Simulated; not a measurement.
# Sr2Ir4, PBEsol with spin-orbit coupling: a self-consistent calculation at fixed positions

Program: an electronic-structure code (development build), plane waves with its own PAW datasets. The cell is strained, with displaced atoms. It was generated, and needn't be a real material.

## Input

Lengths are in Å, energies in eV and positions fractional. Keys for the starting density, mixing and convergence are left out.

```yaml
crystal:
  lattice:
    - [-0.041673, 3.936813, 3.957911]
    - [3.902953, -0.041479, 3.957717]
    - [3.896762, 3.930426, -0.035287]
  atoms:
    - { symbol: Sr, position: [0.993218, 0.985144, 0.008702] }
    - { symbol: Sr, position: [0.23598, 0.248362, 0.268679] }
    - { symbol: Ir, position: [0.61275, 0.62213, 0.62662], spin: 1, spin_axis: [0.70404, 0.71013, -0.00638] }
    - { symbol: Ir, position: [0.149939, 0.633408, 0.602447], spin: 1, spin_axis: [0.70404, 0.71013, -0.00638] }
    - { symbol: Ir, position: [0.638037, 0.62918, 0.10934], spin: 1, spin_axis: [0.70404, 0.71013, -0.00638] }
    - { symbol: Ir, position: [0.597616, 0.115998, 0.63868], spin: 1, spin_axis: [0.70404, 0.71013, -0.00638] }
kpoints:
  mp_grid: { grid: [4, 4, 4], shift: [0.0, 0.5, 0.5] }
magnetization:
  noncollinear: true
  spin_orbit: true
scf:
  occupations: { method: cold, width: 0.1243 }
hamiltonian:
  pseudopotentials: { kind: paw_fr }
  xc: pbesol
basis:
  ecutwfc: 420
```

## Result

- Free energy: -54307.5878 eV per cell, -9051.2646 eV per atom (its zero depends on the PAW datasets)
- Energy extrapolated to zero smearing: -54307.5887 eV per cell
- Valence electrons: 88
- k-points at the start of the run: 64
- Spin: spinor wavefunctions, with every site's spin moment under 0.01 μB

Electrons near each atom are the smooth valence density's integral over a sphere (radii in Å: Sr 1.40, Ir 1.40). The spheres may overlap, only waves up to 11 Å⁻¹ are summed, and the values aren't ionic charges.

| Atom | Electrons |
|---|---|
| Sr 1 | 8.16 |
| Sr 2 | 8.17 |
| Ir 3 | 15.86 |
| Ir 4 | 15.86 |
| Ir 5 | 15.83 |
| Ir 6 | 15.84 |

Long-wave Fourier components of the smooth valence density, as its integral over the cell times exp(-iG·r), in electrons:

| h k l | d, Å | Re | Im |
|---|---|---|---|
| 1 0 0 | 4.580 | -14.4 | 9.22 |
| 0 1 0 | 4.579 | -10.9 | 13.8 |
| 0 0 1 | 4.569 | -12.2 | 12.1 |
| 1 1 1 | 4.515 | -12.0 | -11.1 |
| 1 1 0 | 3.975 | -0.43 | -0.23 |
| 1 0 1 | 3.954 | 1.88 | 0.19 |
| 0 1 1 | 3.920 | 0.70 | 0.91 |
| 0 1 -1 | 2.816 | 8.27 | -0.52 |
| 1 0 -1 | 2.804 | 8.42 | 8.85 |
| 1 -1 0 | 2.801 | 8.34 | 0.09 |
| 2 1 1 | 2.791 | 8.07 | 3.39 |
| 1 2 1 | 2.779 | 8.29 | -3.51 |
| 1 1 2 | 2.767 | 8.12 | -0.79 |
| 1 1 -1 | 2.402 | 12.3 | -14.7 |

This state isn't known to be the ground state.
